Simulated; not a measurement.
# Mn10C4, PBE: a self-consistent calculation at fixed positions

Program: an electronic-structure code (development build), plane waves with its own PAW datasets. The cell is strained, with displaced atoms. It was generated, and needn't be a real material.

## Input

Lengths are in Å, energies in eV and positions fractional. Keys for the starting density, mixing and convergence are left out.

```yaml
crystal:
  lattice:
    - [0.014959, 4.642667, 0.048956]
    - [5.930874, -2.302298, 0.005256]
    - [0.670841, -0.051679, -5.04119]
  atoms:
    - { symbol: Mn, position: [0.192508, 0.193813, 0.564876] }
    - { symbol: Mn, position: [0.980629, 0.784118, 0.932426] }
    - { symbol: Mn, position: [0.808866, 0.805885, 0.43203] }
    - { symbol: Mn, position: [0.012373, 0.198506, 0.063813] }
    - { symbol: Mn, position: [0.787582, 0.440493, 0.718261] }
    - { symbol: Mn, position: [0.378063, 0.562528, 0.804905] }
    - { symbol: Mn, position: [0.192943, 0.560211, 0.304626] }
    - { symbol: Mn, position: [0.629578, 0.437191, 0.20768] }
    - { symbol: Mn, position: [0.57918, 0.995253, 0.759144] }
    - { symbol: Mn, position: [0.412445, 0.023986, 0.254727] }
    - { symbol: C, position: [0.413904, 0.223464, 0.941235] }
    - { symbol: C, position: [0.186633, 0.759134, 0.570478] }
    - { symbol: C, position: [0.572205, 0.768037, 0.083332] }
    - { symbol: C, position: [0.825098, 0.235685, 0.41918] }
kpoints:
  mp_grid: { grid: [4, 3, 4], shift: [0.5, 0.0, 0.5] }
magnetization:
  spin_polarized: false
scf:
  occupations: { method: methfessel_paxton, width: 0.0394 }
  lower_state_search: "off"
hamiltonian:
  pseudopotentials: { kind: paw }
  xc: pbe
basis:
  ecutwfc: 420
```

## Result

- Free energy: -39991.1469 eV per cell, -2856.5105 eV per atom (its zero depends on the PAW datasets)
- Energy extrapolated to zero smearing: -39991.1466 eV per cell
- Valence electrons: 166
- k-points at the start of the run: 24
- Spin: not polarised

Electrons near each atom are the smooth valence density's integral over a sphere (radii in Å: Mn 1.40, C 1.06). The spheres may overlap, only waves up to 11 Å⁻¹ are summed, and the values aren't ionic charges.

| Atom | Electrons |
|---|---|
| Mn 1 | 15.07 |
| Mn 2 | 14.97 |
| Mn 3 | 15.03 |
| Mn 4 | 15.08 |
| Mn 5 | 15.15 |
| Mn 6 | 15.27 |
| Mn 7 | 15.26 |
| Mn 8 | 15.33 |
| Mn 9 | 15.11 |
| Mn 10 | 15.32 |
| C 11 | 4.04 |
| C 12 | 3.92 |
| C 13 | 3.93 |
| C 14 | 3.92 |

Long-wave Fourier components of the smooth valence density, as its integral over the cell times exp(-iG·r), in electrons:

| h k l | d, Å | Re | Im |
|---|---|---|---|
| 0 1 0 | 5.890 | -5.29 | -1.16 |
| 0 0 1 | 5.044 | 1.34 | -0.42 |
| 1 0 0 | 4.332 | -0.90 | 0.48 |
| 1 -1 0 | 4.305 | 4.32 | -3.10 |
| 0 1 1 | 4.097 | -4.59 | -0.82 |
| 0 1 -1 | 3.611 | 1.02 | 0.42 |
| 1 -1 -1 | 3.387 | 2.97 | 0.25 |
| 1 0 1 | 3.331 | -5.62 | 0.54 |
| 1 0 -1 | 3.243 | 6.01 | 3.00 |
| 1 -1 1 | 3.173 | -5.73 | -0.38 |
| 1 1 0 | 3.011 | -8.75 | 0.33 |
| 1 -2 0 | 2.985 | -5.29 | 0.40 |
| 0 2 0 | 2.945 | 7.57 | -4.88 |
| 1 -2 -1 | 2.702 | -11.2 | 4.57 |

This state isn't known to be the ground state.
